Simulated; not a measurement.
# O8RbCr4, r2SCAN: a self-consistent calculation at fixed positions

Program: an electronic-structure code (development build), plane waves with its own PAW datasets. The cell matches entry 1525024 of the Crystallography Open Database, at 1.011 times its volume per atom.

## Input

Lengths are in Å, energies in eV and positions fractional. Keys for the starting density, mixing and convergence are left out.

```yaml
crystal:
  lattice:
    - [7.01631788, 1.48044759, 0.0]
    - [7.01631788, -1.48044759, 0.0]
    - [6.9715632, 0.0, -6.9715632]
  atoms:
    - { symbol: O, position: [0.162, 0.162, 0.377] }
    - { symbol: O, position: [0.838, 0.838, 0.623] }
    - { symbol: O, position: [0.153, 0.153, 0.642] }
    - { symbol: O, position: [0.847, 0.847, 0.358] }
    - { symbol: Rb, position: [0.5, 0.5, 0.0] }
    - { symbol: O, position: [0.54, 0.54, 0.299] }
    - { symbol: O, position: [0.46, 0.46, 0.701] }
    - { symbol: Cr, position: [0.163, 0.163, 0.184] }
    - { symbol: Cr, position: [0.837, 0.837, 0.816] }
    - { symbol: O, position: [0.205, 0.205, 0.949] }
    - { symbol: O, position: [0.795, 0.795, 0.051] }
    - { symbol: Cr, position: [0.347, 0.347, 0.489] }
    - { symbol: Cr, position: [0.653, 0.653, 0.511] }
kpoints:
  mp_grid: { grid: [6, 6, 3], shift: [0.5, 0.5, 0.5] }
magnetization:
  spin_polarized: false
scf:
  occupations: { method: fermi_dirac }
  lower_state_search: "off"
hamiltonian:
  pseudopotentials: { kind: paw }
  xc: r2scan
basis:
  ecutwfc: 500
```

## Result

- Free energy: -21360.2826 eV per cell, -1643.0987 eV per atom (its zero depends on the PAW datasets)
- Energy extrapolated to zero smearing: -21359.9564 eV per cell
- Valence electrons: 113
- k-points at the start of the run: 33
- Spin: not polarised

Electrons near each atom are the smooth valence density's integral over a sphere (radii in Å: O 0.95, Rb 1.40, Cr 1.40). The spheres may overlap, only waves up to 11 Å⁻¹ are summed, and the values aren't ionic charges.

| Atom | Electrons |
|---|---|
| O 1 | 5.74 |
| O 2 | 5.74 |
| O 3 | 5.73 |
| O 4 | 5.73 |
| Rb 5 | 7.51 |
| O 6 | 5.74 |
| O 7 | 5.74 |
| Cr 8 | 14.43 |
| Cr 9 | 14.43 |
| O 10 | 5.73 |
| O 11 | 5.73 |
| Cr 12 | 14.37 |
| Cr 13 | 14.37 |

Long-wave Fourier components of the smooth valence density, as the integral over the cell of the density times exp(-iG·r), in electrons:

| h k l | d, Å | Re | Im |
|---|---|---|---|
| 1 1 1 | 7.016 | -15.6 | 0.00 |
| 0 0 1 | 6.972 | -15.5 | 0.00 |
| 1 1 0 | 4.961 | -20.5 | 0.00 |
| 1 1 2 | 4.929 | -20.7 | 0.00 |
| 2 2 2 | 3.508 | 9.84 | 0.00 |
| 0 0 2 | 3.486 | 9.30 | 0.00 |
| 2 2 1 | 3.142 | 28.7 | 0.00 |
| 1 1 -1 | 3.130 | 18.2 | 0.00 |
| 2 2 3 | 3.126 | 18.0 | 0.00 |
| 1 1 3 | 3.114 | 28.7 | 0.00 |
| 0 1 0 | 2.837 | -1.24 | 0.00 |
| 1 0 0 | 2.837 | -1.24 | 0.00 |
| 0 1 1 | 2.836 | -1.34 | 0.00 |
| 1 0 1 | 2.836 | -1.34 | 0.00 |

This state isn't known to be the ground state. Spin polarisation was switched off, and a magnetic state may lie much lower.
